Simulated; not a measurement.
# Au2La2Mg4, a composed functional: a self-consistent calculation at fixed positions

Program: an electronic-structure code (development build), plane waves with its own PAW datasets. The cell is strained, with displaced atoms. It was generated, and needn't be a real material.

## Input

Lengths are in Å, energies in eV and positions fractional. Keys for the starting density, mixing and convergence are left out.

```yaml
crystal:
  lattice:
    - [4.522122, 0.05227, 0.052054]
    - [2.199675, -5.249919, 0.018842]
    - [-0.093249, -0.010959, -8.250225]
  atoms:
    - { symbol: Au, position: [0.81887, 0.422042, 0.722061] }
    - { symbol: Au, position: [0.26594, 0.507863, 0.277088] }
    - { symbol: La, position: [0.057798, 0.868297, 0.759523] }
    - { symbol: La, position: [0.954842, 0.086239, 0.277833] }
    - { symbol: Mg, position: [0.336341, 0.340208, 0.950419] }
    - { symbol: Mg, position: [0.656816, 0.705379, 0.424227] }
    - { symbol: Mg, position: [0.701192, 0.680344, 0.040369] }
    - { symbol: Mg, position: [0.309615, 0.306527, 0.570532] }
kpoints:
  mp_grid: { grid: [3, 2, 1], shift: [0, 0, 0] }
magnetization:
  spin_polarized: false
scf:
  occupations: { method: fermi_dirac }
hamiltonian:
  pseudopotentials: { kind: paw }
  xc: { preset: r2scan0, exx: 0.235 }
basis:
  ecutwfc: 500
```

## Result

The hybrid ran on the mesh above. Its free energy and density were then corrected to a 4×4×3 mesh, by adding the change that an r2SCAN run showed between the two meshes.

- Free energy: -46559.1175 eV per cell, -5819.8897 eV per atom (its zero depends on the PAW datasets)
- Valence electrons: 100
- k-points at the start of the run: 4
- Spin: not polarised

Electrons near each atom are the smooth valence density's integral over a sphere (radii in Å: Au 1.40, La 1.40, Mg 1.40). The spheres may overlap, only waves up to 11 Å⁻¹ are summed, and the values aren't ionic charges.

| Atom | Electrons |
|---|---|
| Au 1 | 18.03 |
| Au 2 | 18.00 |
| La 3 | 8.15 |
| La 4 | 8.14 |
| Mg 5 | 8.93 |
| Mg 6 | 9.01 |
| Mg 7 | 8.91 |
| Mg 8 | 9.17 |

Long-wave Fourier components of the smooth valence density, as its integral over the cell times exp(-iG·r), in electrons:

| h k l | d, Å | Re | Im |
|---|---|---|---|
| 0 0 1 | 8.249 | -6.00 | 0.35 |
| 0 1 0 | 5.275 | -32.6 | -4.40 |
| 0 1 1 | 4.449 | 11.8 | 2.60 |
| 0 1 -1 | 4.439 | -9.42 | 2.64 |
| 1 0 0 | 4.190 | 2.25 | -1.79 |
| 0 0 2 | 4.124 | -15.8 | 3.77 |
| 1 1 0 | 4.121 | -6.55 | 2.05 |
| 1 0 -1 | 3.769 | 11.5 | -5.82 |
| 1 1 -1 | 3.716 | -15.1 | 4.00 |
| 1 0 1 | 3.703 | -13.6 | 8.53 |
| 1 1 1 | 3.657 | 14.5 | 1.21 |
| 0 1 2 | 3.253 | 0.85 | 5.20 |
| 0 1 -2 | 3.245 | 13.1 | 3.64 |
| 1 0 -2 | 2.972 | -23.4 | 4.26 |

This state isn't known to be the ground state.
